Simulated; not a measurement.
# SmTl2Cl6, PBE: a self-consistent calculation at fixed positions

Program: an electronic-structure code (development build), plane waves with its own PAW datasets. The cell is a known structure type with other elements put in, at an estimated volume. It was generated, and needn't be a real material.

## Input

Lengths are in Å, energies in eV and positions fractional. Keys for the starting density, mixing and convergence are left out.

```yaml
crystal:
  lattice:
    - [0.0, 5.017311, 5.017311]
    - [5.017311, 0.0, 5.017311]
    - [5.017311, 5.017311, 0.0]
  atoms:
    - { symbol: Sm, position: [0.0, 0.0, 0.0] }
    - { symbol: Tl, position: [0.25, 0.25, 0.25] }
    - { symbol: Tl, position: [0.75, 0.75, 0.75] }
    - { symbol: Cl, position: [0.765, 0.235, 0.235] }
    - { symbol: Cl, position: [0.235, 0.765, 0.235] }
    - { symbol: Cl, position: [0.235, 0.765, 0.765] }
    - { symbol: Cl, position: [0.765, 0.235, 0.765] }
    - { symbol: Cl, position: [0.235, 0.235, 0.765] }
    - { symbol: Cl, position: [0.765, 0.765, 0.235] }
kpoints:
  mp_grid: { grid: [3, 3, 3], shift: [0.0, 0.0, 0.0] }
magnetization:
  spin_polarized: false
scf:
  occupations: { method: methfessel_paxton, width: 0.2513 }
  lower_state_search: "off"
hamiltonian:
  pseudopotentials: { kind: paw }
  xc: pbe
basis:
  ecutwfc: 420
```

## Result

- Free energy: -37616.1188 eV per cell, -4179.5688 eV per atom (its zero depends on the PAW datasets)
- Energy extrapolated to zero smearing: -37616.0897 eV per cell
- Valence electrons: 84
- k-points at the start of the run: 4
- Spin: not polarised

Electrons near each atom are the smooth valence density's integral over a sphere (radii in Å: Sm 1.40, Tl 1.40, Cl 1.28). The spheres may overlap, only waves up to 11 Å⁻¹ are summed, and the values aren't ionic charges.

| Atom | Electrons |
|---|---|
| Sm 1 | 14.43 |
| Tl 2 | 11.07 |
| Tl 3 | 11.07 |
| Cl 4 | 6.29 |
| Cl 5 | 6.29 |
| Cl 6 | 6.29 |
| Cl 7 | 6.29 |
| Cl 8 | 6.29 |
| Cl 9 | 6.29 |

Long-wave Fourier components of the smooth valence density, as its integral over the cell times exp(-iG·r), in electrons:

| h k l | d, Å | Re | Im |
|---|---|---|---|
| 0 0 1 | 5.793 | 16.4 | 0.00 |
| 0 1 0 | 5.793 | 16.4 | 0.00 |
| 1 0 0 | 5.793 | 16.4 | 0.00 |
| 1 1 1 | 5.793 | 16.4 | 0.00 |
| 0 1 1 | 5.017 | 3.74 | 0.00 |
| 1 0 1 | 5.017 | 3.74 | 0.00 |
| 1 1 0 | 5.017 | 3.74 | 0.00 |
| 0 1 -1 | 3.548 | 17.8 | 0.00 |
| 1 0 -1 | 3.548 | 17.8 | 0.00 |
| 1 1 2 | 3.548 | 17.8 | 0.00 |
| 1 2 1 | 3.548 | 17.8 | 0.00 |
| 1 -1 0 | 3.548 | 17.8 | 0.00 |
| 2 1 1 | 3.548 | 17.8 | 0.00 |
| 0 2 1 | 3.026 | 8.03 | 0.00 |

This state isn't known to be the ground state.
